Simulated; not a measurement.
# Ba4Hg2, PBE: a self-consistent calculation at fixed positions

Program: an electronic-structure code (development build), plane waves with its own PAW datasets. The cell is strained, with displaced atoms. It was generated, and needn't be a real material.

## Input

Lengths are in Å, energies in eV and positions fractional. Keys for the starting density, mixing and convergence are left out.

```yaml
crystal:
  lattice:
    - [0.048642, 8.347149, 0.000599]
    - [4.231001, 0.024321, 0.094602]
    - [1.956589, 2.098406, -7.328829]
  atoms:
    - { symbol: Ba, position: [0.20591, 0.322724, 0.251745] }
    - { symbol: Ba, position: [0.678997, 0.337125, 0.20355] }
    - { symbol: Ba, position: [0.313962, 0.711856, 0.754338] }
    - { symbol: Ba, position: [0.852722, 0.595818, 0.745801] }
    - { symbol: Hg, position: [0.019303, 0.000138, 0.960576] }
    - { symbol: Hg, position: [0.486916, 0.005014, 0.975136] }
kpoints:
  mp_grid: { grid: [3, 5, 3], shift: [0.0, 0.0, 0.0] }
magnetization:
  spin_polarized: false
scf:
  occupations: { method: fermi_dirac }
  lower_state_search: "off"
hamiltonian:
  pseudopotentials: { kind: paw }
  xc: pbe
basis:
  ecutwfc: 420
```

## Result

- Free energy: -51426.3527 eV per cell, -8571.0588 eV per atom (its zero depends on the PAW datasets)
- Energy extrapolated to zero smearing: -51426.2521 eV per cell
- Valence electrons: 80
- k-points at the start of the run: 23
- Spin: not polarised

Electrons near each atom are the smooth valence density's integral over a sphere (radii in Å: Ba 1.40, Hg 1.40). The spheres may overlap, only waves up to 11 Å⁻¹ are summed, and the values aren't ionic charges.

| Atom | Electrons |
|---|---|
| Ba 1 | 7.37 |
| Ba 2 | 7.38 |
| Ba 3 | 7.43 |
| Ba 4 | 7.40 |
| Hg 5 | 18.67 |
| Hg 6 | 18.66 |

Long-wave Fourier components of the smooth valence density, as its integral over the cell times exp(-iG·r), in electrons:

| h k l | d, Å | Re | Im |
|---|---|---|---|
| 1 0 0 | 8.031 | 0.36 | -5.31 |
| 0 0 1 | 7.371 | 38.4 | 7.77 |
| 1 0 1 | 6.363 | -0.60 | 2.36 |
| 1 0 -1 | 4.815 | -2.15 | -5.53 |
| 0 1 0 | 4.114 | 20.0 | -1.59 |
| 2 0 1 | 4.016 | 13.5 | 6.20 |
| 0 1 1 | 4.016 | 12.5 | 3.83 |
| 2 0 0 | 4.015 | 17.1 | 0.81 |
| 1 0 2 | 3.761 | 2.38 | 2.24 |
| 1 -1 0 | 3.743 | -3.06 | -6.07 |
| 1 1 1 | 3.739 | 4.45 | -0.93 |
| 0 0 2 | 3.685 | 8.72 | 8.89 |
| 1 1 0 | 3.585 | 0.17 | -4.30 |
| 1 -1 -1 | 3.460 | -2.86 | -0.85 |

This state isn't known to be the ground state.
